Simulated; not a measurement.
# YbRbO2, a composed functional: a self-consistent calculation at fixed positions

Program: an electronic-structure code (development build), plane waves with its own PAW datasets. The cell is a known structure type with other elements put in, at an estimated volume. It was generated, and needn't be a real material.

## Input

Lengths are in Å, energies in eV and positions fractional. Keys for the starting density, mixing and convergence are left out.

```yaml
crystal:
  lattice:
    - [3.6761, 0.0, 0.0]
    - [-1.83805, 3.183597, 0.0]
    - [0.0, -2.122395, 6.436537]
  atoms:
    - { symbol: Yb, position: [0.5, 0.0, 0.5] }
    - { symbol: Rb, position: [0.0, 0.0, 0.0] }
    - { symbol: O, position: [0.22, 0.44, 0.66] }
    - { symbol: O, position: [0.78, 0.56, 0.34] }
kpoints:
  mp_grid: { grid: [6, 6, 3], shift: [0.0, 0.5, 0.5] }
magnetization:
  spin_polarized: false
scf:
  occupations: { method: fermi_dirac }
  lower_state_search: "off"
hamiltonian:
  pseudopotentials: { kind: paw }
  xc: { exchange: { slater: 0.3, rpbe: 0.7 }, correlation: pbe }
basis:
  ecutwfc: 420
```

## Result

- Free energy: -18068.2347 eV per cell, -4517.0587 eV per atom (its zero depends on the PAW datasets)
- Energy extrapolated to zero smearing: -18068.1110 eV per cell
- Valence electrons: 45
- k-points at the start of the run: 33
- Spin: not polarised

Electrons near each atom are the smooth valence density's integral over a sphere (radii in Å: Yb 1.40, Rb 1.40, O 0.95). The spheres may overlap, only waves up to 11 Å⁻¹ are summed, and the values aren't ionic charges.

| Atom | Electrons |
|---|---|
| Yb 1 | 22.00 |
| Rb 2 | 7.49 |
| O 3 | 5.58 |
| O 4 | 5.58 |

Long-wave Fourier components of the smooth valence density, as the integral over the cell of the density times exp(-iG·r), in electrons:

| h k l | d, Å | Re | Im |
|---|---|---|---|
| 0 0 1 | 6.436 | -20.5 | 0.00 |
| 0 0 2 | 3.218 | 17.4 | 0.00 |
| 0 1 -1 | 3.141 | -10.6 | 0.00 |
| 1 0 0 | 3.141 | -10.6 | 0.00 |
| 1 -1 0 | 3.141 | -10.6 | 0.00 |
| 0 1 0 | 3.023 | 12.1 | 0.00 |
| 1 0 -1 | 3.023 | 12.1 | 0.00 |
| 1 -1 1 | 3.023 | 12.1 | 0.00 |
| 0 1 -2 | 2.658 | 24.8 | 0.00 |
| 1 0 1 | 2.658 | 24.8 | 0.00 |
| 1 -1 -1 | 2.658 | 24.8 | 0.00 |
| 0 1 1 | 2.457 | -5.10 | 0.00 |
| 1 0 -2 | 2.457 | -5.10 | 0.00 |
| 1 -1 2 | 2.457 | -5.10 | 0.00 |

This state isn't known to be the ground state.
